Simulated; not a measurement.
# TmS2Rb, PBE: a self-consistent calculation at fixed positions

Program: an electronic-structure code (development build), plane waves with its own PAW datasets. The cell is strained, with displaced atoms. It was generated, and needn't be a real material.

## Input

Lengths are in Å, energies in eV and positions fractional. Keys for the starting density, mixing and convergence are left out.

```yaml
crystal:
  lattice:
    - [1.989948, 3.513659, 0.071484]
    - [-2.048295, 3.547345, 0.1312]
    - [-2.14193, 1.415274, 7.849254]
  atoms:
    - { symbol: Tm, position: [0.528659, 0.930593, 0.502901] }
    - { symbol: S, position: [0.241798, 0.600904, 0.679306] }
    - { symbol: S, position: [0.813712, 0.461003, 0.338425] }
    - { symbol: Rb, position: [0.991726, 0.992807, 0.034764] }
kpoints:
  mp_grid: { grid: [5, 5, 3], shift: [0.0, 0.0, 0.5] }
magnetization:
  spin_polarized: false
scf:
  occupations: { method: fermi_dirac }
  lower_state_search: "off"
hamiltonian:
  pseudopotentials: { kind: paw }
  xc: pbe
basis:
  ecutwfc: 420
```

## Result

- Free energy: -17988.4230 eV per cell, -4497.1057 eV per atom (its zero depends on the PAW datasets)
- Energy extrapolated to zero smearing: -17988.2144 eV per cell
- Valence electrons: 44
- k-points at the start of the run: 38
- Spin: not polarised

Electrons near each atom are the smooth valence density's integral over a sphere (radii in Å: Tm 1.40, S 1.32, Rb 1.40). The spheres may overlap, only waves up to 11 Å⁻¹ are summed, and the values aren't ionic charges.

| Atom | Electrons |
|---|---|
| Tm 1 | 21.03 |
| S 2 | 5.41 |
| S 3 | 5.44 |
| Rb 4 | 7.47 |

Long-wave Fourier components of the smooth valence density, as its integral over the cell times exp(-iG·r), in electrons:

| h k l | d, Å | Re | Im |
|---|---|---|---|
| 0 0 1 | 7.774 | -19.0 | -0.98 |
| 0 0 2 | 3.887 | 18.5 | -2.46 |
| 0 1 1 | 3.515 | -10.2 | -7.90 |
| 1 1 0 | 3.457 | -10.1 | -4.37 |
| 1 0 0 | 3.444 | -10.2 | 3.03 |
| 1 1 1 | 3.429 | 15.4 | 6.05 |
| 1 0 -1 | 3.332 | 14.9 | -0.68 |
| 0 1 0 | 3.327 | 14.1 | 8.39 |
| 0 1 2 | 3.091 | 23.4 | 3.11 |
| 1 0 1 | 2.993 | 23.4 | -4.70 |
| 1 1 -1 | 2.944 | 22.6 | 4.22 |
| 1 1 2 | 2.893 | -8.16 | -6.35 |
| 1 0 -2 | 2.785 | -8.31 | 3.69 |
| 0 1 -1 | 2.744 | -6.25 | -6.17 |

This state isn't known to be the ground state.
